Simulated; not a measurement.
# Y, a composed functional: a self-consistent calculation at fixed positions

Program: an electronic-structure code (development build), plane waves with its own PAW datasets. The cell matches entry 9012385 of the Crystallography Open Database, at 1.044 times its volume per atom.

## Input

Lengths are in Å, energies in eV and positions fractional. Keys for the starting density, mixing and convergence are left out.

```yaml
crystal:
  lattice:
    - [0.0, 2.95757882, 2.95757882]
    - [2.95757882, 0.0, 2.95757882]
    - [2.95757882, 2.95757882, 0.0]
  atoms:
    - { symbol: "Y", position: [0.0, 0.0, 0.0] }
kpoints:
  mp_grid: { grid: [5, 5, 5], shift: [0.0, 0.0, 0.0] }
magnetization:
  spin_polarized: false
scf:
  occupations: { method: fermi_dirac }
  lower_state_search: "off"
hamiltonian:
  pseudopotentials: { kind: paw }
  xc: { exchange: r2scan, correlation: pbesol }
basis:
  ecutwfc: 500
```

## Result

- Free energy: -3865.7652 eV per cell, -3865.7652 eV per atom (its zero depends on the PAW datasets)
- Energy extrapolated to zero smearing: -3865.7254 eV per cell
- Valence electrons: 11
- k-points at the start of the run: 10
- Spin: not polarised

Electrons near each atom are the smooth valence density's integral over a sphere (radii in Å: Y 1.40). The spheres may overlap, only waves up to 11 Å⁻¹ are summed, and the values aren't ionic charges.

| Atom | Electrons |
|---|---|
| Y 1 | 8.54 |

Long-wave Fourier components of the smooth valence density, as its integral over the cell times exp(-iG·r), in electrons:

| h k l | d, Å | Re | Im |
|---|---|---|---|
| 0 1 0 | 3.415 | 5.77 | 0.00 |
| 1 0 0 | 3.415 | 5.77 | 0.00 |
| 0 0 1 | 3.415 | 5.77 | 0.00 |
| 1 1 1 | 3.415 | 5.77 | 0.00 |
| 0 1 1 | 2.958 | 5.04 | 0.00 |
| 1 0 1 | 2.958 | 5.04 | 0.00 |
| 1 1 0 | 2.958 | 5.04 | 0.00 |
| 0 1 -1 | 2.091 | 3.22 | 0.00 |
| 1 0 -1 | 2.091 | 3.22 | 0.00 |
| 1 1 2 | 2.091 | 3.22 | 0.00 |
| 1 2 1 | 2.091 | 3.22 | 0.00 |
| 1 -1 0 | 2.091 | 3.22 | 0.00 |
| 2 1 1 | 2.091 | 3.22 | 0.00 |
| 0 1 2 | 1.784 | 2.23 | 0.00 |

This state isn't known to be the ground state.
